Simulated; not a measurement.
# K3MnF6, a composed functional: a self-consistent calculation at fixed positions

Program: an electronic-structure code (development build), plane waves with its own PAW datasets. The cell is a known structure type with other elements put in, at an estimated volume. It was generated, and needn't be a real material.

## Input

Lengths are in Å, energies in eV and positions fractional. Keys for the starting density, mixing and convergence are left out.

```yaml
crystal:
  lattice:
    - [0.0, 4.313249, 4.313249]
    - [4.313249, 0.0, 4.313249]
    - [4.313249, 4.313249, 0.0]
  atoms:
    - { symbol: K, position: [0.25, 0.25, 0.25] }
    - { symbol: K, position: [0.75, 0.75, 0.75] }
    - { symbol: K, position: [0.0, 0.0, 0.0] }
    - { symbol: Mn, position: [0.5, 0.5, 0.5] }
    - { symbol: F, position: [0.7098, 0.2902, 0.2902] }
    - { symbol: F, position: [0.2902, 0.7098, 0.2902] }
    - { symbol: F, position: [0.2902, 0.7098, 0.7098] }
    - { symbol: F, position: [0.7098, 0.2902, 0.7098] }
    - { symbol: F, position: [0.2902, 0.2902, 0.7098] }
    - { symbol: F, position: [0.7098, 0.7098, 0.2902] }
kpoints:
  mp_grid: { grid: [4, 4, 4], shift: [0.0, 0.0, 0.0] }
magnetization:
  spin_polarized: true
scf:
  occupations: { method: fermi_dirac }
hamiltonian:
  pseudopotentials: { kind: paw }
  xc: { exchange: r2scan, correlation: pbe }
basis:
  ecutwfc: 500
```

## Result

- Free energy: -13401.3633 eV per cell, -1340.1363 eV per atom (its zero depends on the PAW datasets)
- Energy extrapolated to zero smearing: -13401.2973 eV per cell
- Valence electrons: 84
- k-points at the start of the run: 8
- Spin: collinear
- Total spin moment of the cell: about 4.0 μB

Electrons near each atom are the smooth valence density's integral over a sphere (radii in Å: K 1.40, Mn 1.40, F 0.96). The spheres may overlap, only waves up to 11 Å⁻¹ are summed, and the values aren't ionic charges. The spin moments are the program's own, from other spheres that don't overlap.

| Atom | Electrons | Spin moment, μB |
|---|---|---|
| K 1 | 7.79 | 0.00 |
| K 2 | 7.79 | 0.00 |
| K 3 | 7.93 | 0.00 |
| Mn 4 | 16.67 | 3.19 |
| F 5 | 6.82 | 0.04 |
| F 6 | 6.82 | 0.04 |
| F 7 | 6.82 | 0.04 |
| F 8 | 6.82 | 0.04 |
| F 9 | 6.82 | 0.04 |
| F 10 | 6.82 | 0.04 |

Long-wave Fourier components of the smooth valence density, as the integral over the cell of the density times exp(-iG·r), in electrons:

| h k l | d, Å | Re | Im |
|---|---|---|---|
| 0 1 0 | 4.981 | -15.4 | 0.00 |
| 1 0 0 | 4.981 | -15.4 | 0.00 |
| 1 1 1 | 4.981 | -15.4 | 0.00 |
| 0 0 1 | 4.981 | -15.4 | 0.00 |
| 0 1 1 | 4.313 | 19.9 | 0.00 |
| 1 0 1 | 4.313 | 19.9 | 0.00 |
| 1 1 0 | 4.313 | 19.9 | 0.00 |
| 1 2 1 | 3.050 | 17.2 | 0.00 |
| 1 -1 0 | 3.050 | 17.2 | 0.00 |
| 2 1 1 | 3.050 | 17.2 | 0.00 |
| 0 1 -1 | 3.050 | 17.2 | 0.00 |
| 1 0 -1 | 3.050 | 17.2 | 0.00 |
| 1 1 2 | 3.050 | 17.2 | 0.00 |
| 1 2 2 | 2.601 | -3.01 | 0.00 |

This state isn't known to be the ground state.
